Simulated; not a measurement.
# W2Nd2O8, PBE: a self-consistent calculation at fixed positions

Program: an electronic-structure code (development build), plane waves with its own PAW datasets. The cell is disordered. It was generated, and needn't be a real material.

## Input

Lengths are in Å, energies in eV and positions fractional. Keys for the starting density, mixing and convergence are left out.

```yaml
crystal:
  lattice:
    - [5.6236, -3.686943, -0.18692]
    - [1.106949, 4.323668, -0.123989]
    - [-0.878472, 1.347855, 6.158262]
  atoms:
    - { symbol: W, position: [0.123002, 0.356022, 0.958268] }
    - { symbol: W, position: [0.430387, 0.871469, 0.495544] }
    - { symbol: Nd, position: [0.772665, 0.624217, 0.374174] }
    - { symbol: Nd, position: [0.47813, 0.032304, 0.982197] }
    - { symbol: O, position: [0.068419, 0.886469, 0.705721] }
    - { symbol: O, position: [0.148079, 0.833259, 0.181675] }
    - { symbol: O, position: [0.872486, 0.298621, 0.146892] }
    - { symbol: O, position: [0.724506, 0.763177, 0.869636] }
    - { symbol: O, position: [0.171217, 0.394275, 0.344038] }
    - { symbol: O, position: [0.770021, 0.262327, 0.737446] }
    - { symbol: O, position: [0.291498, 0.236686, 0.597103] }
    - { symbol: O, position: [0.123618, 0.50809, 0.59342] }
kpoints:
  mp_grid: { grid: [3, 4, 3], shift: [0.5, 0.0, 0.5] }
magnetization:
  spin_polarized: false
scf:
  occupations: { method: fermi_dirac }
  lower_state_search: "off"
hamiltonian:
  pseudopotentials: { kind: paw }
  xc: pbe
basis:
  ecutwfc: 420
```

## Result

- Free energy: -39949.3132 eV per cell, -3329.1094 eV per atom (its zero depends on the PAW datasets)
- Energy extrapolated to zero smearing: -39948.7304 eV per cell
- Valence electrons: 104
- k-points at the start of the run: 19
- Spin: not polarised

Electrons near each atom are the smooth valence density's integral over a sphere (radii in Å: W 1.40, Nd 1.40, O 0.95). The spheres may overlap, only waves up to 11 Å⁻¹ are summed, and the values aren't ionic charges.

| Atom | Electrons |
|---|---|
| W 1 | 11.75 |
| W 2 | 11.87 |
| Nd 3 | 11.37 |
| Nd 4 | 11.49 |
| O 5 | 5.36 |
| O 6 | 5.43 |
| O 7 | 5.49 |
| O 8 | 5.31 |
| O 9 | 5.38 |
| O 10 | 5.40 |
| O 11 | 5.40 |
| O 12 | 5.47 |

Long-wave Fourier components of the smooth valence density, as its integral over the cell times exp(-iG·r), in electrons:

| h k l | d, Å | Re | Im |
|---|---|---|---|
| 1 0 0 | 6.202 | 5.49 | -9.26 |
| 0 0 1 | 6.135 | -1.75 | 3.16 |
| 1 0 -1 | 4.958 | 1.96 | 5.02 |
| 0 1 0 | 4.217 | -0.45 | -0.98 |
| 1 -1 0 | 4.103 | -13.8 | 3.72 |
| 1 0 1 | 3.939 | 4.93 | 2.24 |
| 1 -1 -1 | 3.808 | -0.92 | 2.73 |
| 0 1 1 | 3.588 | 10.3 | -4.71 |
| 0 1 -1 | 3.372 | 1.35 | -16.2 |
| 1 -1 1 | 3.116 | -4.60 | 5.87 |
| 2 0 0 | 3.101 | -8.28 | -7.11 |
| 1 1 0 | 3.085 | -22.3 | -9.40 |
| 0 0 2 | 3.068 | 9.05 | 1.89 |
| 2 0 -1 | 3.060 | 2.44 | -8.97 |

This state isn't known to be the ground state.
